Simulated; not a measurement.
# Zn2P2Ca, a composed functional: a self-consistent calculation at fixed positions

Program: an electronic-structure code (development build), plane waves with its own PAW datasets. The cell is strained, with displaced atoms. It was generated, and needn't be a real material.

## Input

Lengths are in Å, energies in eV and positions fractional. Keys for the starting density, mixing and convergence are left out.

```yaml
crystal:
  lattice:
    - [1.991501, 3.509568, 0.019738]
    - [-2.018368, 3.52508, 0.009812]
    - [0.016803, 0.028883, 6.971069]
  atoms:
    - { symbol: Zn, position: [0.350925, 0.303567, 0.625367] }
    - { symbol: Zn, position: [0.649095, 0.689346, 0.368752] }
    - { symbol: P, position: [0.321593, 0.310622, 0.255273] }
    - { symbol: P, position: [0.665653, 0.664014, 0.737334] }
    - { symbol: Ca, position: [0.016948, 0.996556, 0.014714] }
kpoints:
  mp_grid: { grid: [3, 3, 2], shift: [0, 0, 0] }
magnetization:
  spin_polarized: false
scf:
  occupations: { method: fermi_dirac, width: 0.0107 }
hamiltonian:
  pseudopotentials: { kind: paw }
  xc:
    exchange: pbe
    correlation: pbe
    exx: { coeff: 0.423, omega: 0.288 }
basis:
  ecutwfc: 420
```

## Result

The hybrid ran on the mesh above. Its free energy and density were then corrected to a 5×5×3 mesh, by adding the change that a PBE run showed between the two meshes.

- Free energy: -9973.0459 eV per cell, -1994.6092 eV per atom (its zero depends on the PAW datasets)
- Valence electrons: 44
- k-points at the start of the run: 10
- Spin: not polarised

Electrons near each atom are the smooth valence density's integral over a sphere (radii in Å: Zn 1.40, P 1.39, Ca 1.40). The spheres may overlap, only waves up to 11 Å⁻¹ are summed, and the values aren't ionic charges.

| Atom | Electrons |
|---|---|
| Zn 1 | 11.29 |
| Zn 2 | 11.32 |
| P 3 | 4.72 |
| P 4 | 4.65 |
| Ca 5 | 8.41 |

Long-wave Fourier components of the smooth valence density, as its integral over the cell times exp(-iG·r), in electrons:

| h k l | d, Å | Re | Im |
|---|---|---|---|
| 0 0 1 | 6.971 | -7.17 | -1.06 |
| 1 1 0 | 3.517 | -6.58 | -1.11 |
| 0 1 0 | 3.495 | -2.29 | -0.20 |
| 0 0 2 | 3.485 | 0.48 | -1.44 |
| 1 0 0 | 3.472 | -6.84 | -0.78 |
| 1 1 1 | 3.151 | 5.17 | -0.68 |
| 1 1 -1 | 3.130 | 19.6 | -0.21 |
| 0 1 -1 | 3.125 | 1.94 | 0.83 |
| 0 1 1 | 3.124 | 18.1 | -0.13 |
| 1 0 1 | 3.118 | 19.3 | -1.05 |
| 1 0 -1 | 3.098 | 6.31 | 0.02 |
| 1 1 2 | 2.486 | 18.5 | -0.31 |
| 1 0 2 | 2.470 | -6.13 | -1.66 |
| 0 1 -2 | 2.468 | 19.6 | 0.79 |

This state isn't known to be the ground state.
